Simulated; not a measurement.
# Ag4Ga4Se8, PBE: a self-consistent calculation at fixed positions

Program: an electronic-structure code (development build), plane waves with its own PAW datasets. The cell is a slab in vacuum. It was generated, and needn't be a real material.

## Input

Lengths are in Å, energies in eV and positions fractional. Keys for the starting density, mixing and convergence are left out.

```yaml
crystal:
  lattice:
    - [6.000347, 0.0, 0.0]
    - [2.991088, -10.462354, 0.0]
    - [0.0, 0.0, 20.16451975]
  atoms:
    - { symbol: Ag, position: [0.167576, 0.665054, 0.45525209] }
    - { symbol: Ag, position: [0.417875, 0.170399, 0.60489143] }
    - { symbol: Ag, position: [0.363905, 0.28646, 0.41935761] }
    - { symbol: Ag, position: [0.631271, 0.788614, 0.56920617] }
    - { symbol: Ga, position: [0.535102, 0.903944, 0.37609175] }
    - { symbol: Ga, position: [0.792215, 0.413899, 0.53498715] }
    - { symbol: Ga, position: [0.982272, 0.032104, 0.49189635] }
    - { symbol: Ga, position: [0.237526, 0.545825, 0.64130256] }
    - { symbol: Se, position: [0.416796, 0.73011, 0.35869744] }
    - { symbol: Se, position: [0.659285, 0.226795, 0.51028637] }
    - { symbol: Se, position: [0.216973, 0.076295, 0.4033638] }
    - { symbol: Se, position: [0.453589, 0.585168, 0.55831135] }
    - { symbol: Se, position: [0.015248, 0.477776, 0.44001745] }
    - { symbol: Se, position: [0.22923, 0.984513, 0.58949368] }
    - { symbol: Se, position: [0.82398, 0.862439, 0.46602735] }
    - { symbol: Se, position: [0.075061, 0.376347, 0.62670668] }
kpoints:
  mp_grid: { grid: [3, 2, 1], shift: [0.0, 0.0, 0.0] }
magnetization:
  spin_polarized: false
scf:
  occupations: { method: fermi_dirac }
hamiltonian:
  pseudopotentials: { kind: paw }
  xc: pbe
basis:
  ecutwfc: 420
```

## Result

- Free energy: -89247.7714 eV per cell, -5577.9857 eV per atom (its zero depends on the PAW datasets)
- Energy extrapolated to zero smearing: -89247.6418 eV per cell
- Valence electrons: 256
- k-points at the start of the run: 4
- Spin: not polarised

Electrons near each atom are the smooth valence density's integral over a sphere (radii in Å: Ag 1.40, Ga 1.40, Se 1.40). The spheres may overlap, only waves up to 11 Å⁻¹ are summed, and the values aren't ionic charges.

| Atom | Electrons |
|---|---|
| Ag 1 | 18.12 |
| Ag 2 | 18.01 |
| Ag 3 | 18.03 |
| Ag 4 | 17.91 |
| Ga 5 | 12.14 |
| Ga 6 | 12.06 |
| Ga 7 | 12.16 |
| Ga 8 | 12.02 |
| Se 9 | 14.98 |
| Se 10 | 15.12 |
| Se 11 | 15.07 |
| Se 12 | 15.16 |
| Se 13 | 15.01 |
| Se 14 | 14.96 |
| Se 15 | 15.13 |
| Se 16 | 15.06 |

Long-wave Fourier components of the smooth valence density, as its integral over the cell times exp(-iG·r), in electrons:

| h k l | d, Å | Re | Im |
|---|---|---|---|
| 0 0 1 | 20.165 | -217 | 4.07 |
| 0 1 0 | 10.462 | -0.62 | 2.44 |
| 0 0 2 | 10.082 | 123 | -5.24 |
| 0 1 1 | 9.287 | 15.4 | -15.0 |
| 0 1 -1 | 9.287 | -16.8 | 13.8 |
| 0 1 2 | 7.260 | -16.2 | 14.5 |
| 0 1 -2 | 7.260 | 20.9 | -19.3 |
| 0 0 3 | 6.721 | -22.5 | 2.20 |
| 1 0 0 | 5.769 | -19.9 | -42.5 |
| 1 1 0 | 5.767 | -25.0 | -1.54 |
| 0 1 3 | 5.655 | 4.59 | -3.59 |
| 0 1 -3 | 5.655 | -5.91 | 7.50 |
| 1 0 1 | 5.547 | 11.8 | 30.8 |
| 1 0 -1 | 5.547 | 12.8 | 23.0 |

This state isn't known to be the ground state.
